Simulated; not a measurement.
# Nb2Er2Pt4, PBE: a self-consistent calculation at fixed positions

Program: an electronic-structure code (development build), plane waves with its own PAW datasets. The cell is a known structure type with other elements put in, at an estimated volume. It was generated, and needn't be a real material.

## Input

Lengths are in Å, energies in eV and positions fractional. Keys for the starting density, mixing and convergence are left out.

```yaml
crystal:
  lattice:
    - [2.17391168, 3.76532302, 0.0]
    - [-2.17391168, 3.76532302, 0.0]
    - [0.0, 0.0, 8.64054853]
  atoms:
    - { symbol: Nb, position: [0.0, 0.0, 0.0] }
    - { symbol: Nb, position: [0.0, 0.0, 0.5] }
    - { symbol: Er, position: [0.3333, 0.3334, 0.25] }
    - { symbol: Er, position: [0.6666, 0.6667, 0.75] }
    - { symbol: Pt, position: [0.3333, 0.3334, 0.59] }
    - { symbol: Pt, position: [0.6666, 0.6667, 0.09] }
    - { symbol: Pt, position: [0.3333, 0.3334, 0.91] }
    - { symbol: Pt, position: [0.6667, 0.6667, 0.41] }
kpoints:
  mp_grid: { grid: [5, 5, 2], shift: [0.0, 0.0, 0.0] }
magnetization:
  spin_polarized: true
scf:
  occupations: { method: fermi_dirac }
hamiltonian:
  pseudopotentials: { kind: paw }
  xc: pbe
basis:
  ecutwfc: 420
```

## Result

- Free energy: -83375.2781 eV per cell, -10421.9098 eV per atom (its zero depends on the PAW datasets)
- Energy extrapolated to zero smearing: -83375.0994 eV per cell
- Valence electrons: 142
- k-points at the start of the run: 26
- Spin: collinear
- Total spin moment of the cell: about 5.4 μB

Electrons near each atom are the smooth valence density's integral over a sphere (radii in Å: Nb 1.40, Er 1.40, Pt 1.40). The spheres may overlap, only waves up to 11 Å⁻¹ are summed, and the values aren't ionic charges. The spin moments are the program's own, from other spheres that don't overlap.

| Atom | Electrons | Spin moment, μB |
|---|---|---|
| Nb 1 | 11.53 | -0.02 |
| Nb 2 | 11.53 | -0.02 |
| Er 3 | 20.18 | 2.67 |
| Er 4 | 20.18 | 2.67 |
| Pt 5 | 17.30 | 0.01 |
| Pt 6 | 17.30 | 0.01 |
| Pt 7 | 17.30 | 0.01 |
| Pt 8 | 17.30 | 0.01 |

Long-wave Fourier components of the smooth valence density, as its integral over the cell times exp(-iG·r), in electrons:

| h k l | d, Å | Re | Im |
|---|---|---|---|
| 0 0 2 | 4.320 | 7.19 | 0.00 |
| 0 1 0 | 3.765 | -25.6 | 0.01 |
| 1 0 0 | 3.765 | -25.6 | -0.01 |
| 1 1 0 | 3.765 | -25.6 | 0.00 |
| 0 1 1 | 3.452 | -4.67 | 0.00 |
| 0 1 -1 | 3.452 | 4.67 | 0.00 |
| 1 0 1 | 3.452 | -4.67 | -0.01 |
| 1 0 -1 | 3.452 | 4.66 | 0.00 |
| 1 1 1 | 3.452 | 4.68 | 0.00 |
| 1 1 -1 | 3.452 | -4.67 | -0.01 |
| 0 1 2 | 2.838 | 17.8 | 0.00 |
| 0 1 -2 | 2.838 | 17.8 | 0.00 |
| 1 0 2 | 2.838 | 17.8 | 0.01 |
| 1 0 -2 | 2.838 | 17.8 | 0.00 |

This state isn't known to be the ground state. An open f shell has many self-consistent states, and a run often ends in a higher one.
